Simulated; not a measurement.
# IrZn3N, r2SCAN: a self-consistent calculation at fixed positions

Program: an electronic-structure code (development build), plane waves with its own PAW datasets. The cell is a known structure type with other elements put in, at an estimated volume. It was generated, and needn't be a real material.

## Input

Lengths are in Å, energies in eV and positions fractional. Keys for the starting density, mixing and convergence are left out.

```yaml
crystal:
  lattice:
    - [4.01268853, 0.0, 0.0]
    - [0.0, 4.01268853, 0.0]
    - [0.0, 0.0, 4.01268853]
  atoms:
    - { symbol: Ir, position: [0.0, 0.0, 0.0] }
    - { symbol: Zn, position: [0.0, 0.5, 0.5] }
    - { symbol: Zn, position: [0.5, 0.0, 0.5] }
    - { symbol: Zn, position: [0.5, 0.5, 0.0] }
    - { symbol: "N", position: [0.5, 0.5, 0.5] }
kpoints:
  mp_grid: { grid: [5, 5, 5], shift: [0.5, 0.5, 0.5] }
magnetization:
  spin_polarized: false
scf:
  occupations: { method: gaussian, width: 0.0163 }
  lower_state_search: "off"
hamiltonian:
  pseudopotentials: { kind: paw }
  xc: r2scan
basis:
  ecutwfc: 500
```

## Result

- Free energy: -22308.9789 eV per cell, -4461.7958 eV per atom (its zero depends on the PAW datasets)
- Energy extrapolated to zero smearing: -22308.9784 eV per cell
- Valence electrons: 58
- k-points at the start of the run: 10
- Spin: not polarised

Electrons near each atom are the smooth valence density's integral over a sphere (radii in Å: Ir 1.40, Zn 1.40, N 1.02). The spheres may overlap, only waves up to 11 Å⁻¹ are summed, and the values aren't ionic charges.

| Atom | Electrons |
|---|---|
| Ir 1 | 15.86 |
| Zn 2 | 11.54 |
| Zn 3 | 11.54 |
| Zn 4 | 11.54 |
| N 5 | 4.97 |

Long-wave Fourier components of the smooth valence density, as its integral over the cell times exp(-iG·r), in electrons:

| h k l | d, Å | Re | Im |
|---|---|---|---|
| 0 0 1 | 4.013 | -1.07 | 0.00 |
| 0 1 0 | 4.013 | -1.07 | 0.00 |
| 1 0 0 | 4.013 | -1.07 | 0.00 |
| 0 1 1 | 2.837 | 4.56 | 0.00 |
| 0 1 -1 | 2.837 | 4.56 | 0.00 |
| 1 0 1 | 2.837 | 4.56 | 0.00 |
| 1 0 -1 | 2.837 | 4.56 | 0.00 |
| 1 1 0 | 2.837 | 4.56 | 0.00 |
| 1 -1 0 | 2.837 | 4.56 | 0.00 |
| 1 1 1 | 2.317 | 26.1 | 0.00 |
| 1 1 -1 | 2.317 | 26.1 | 0.00 |
| 1 -1 1 | 2.317 | 26.1 | 0.00 |
| 1 -1 -1 | 2.317 | 26.1 | 0.00 |
| 0 0 2 | 2.006 | 27.1 | 0.00 |

This state isn't known to be the ground state.
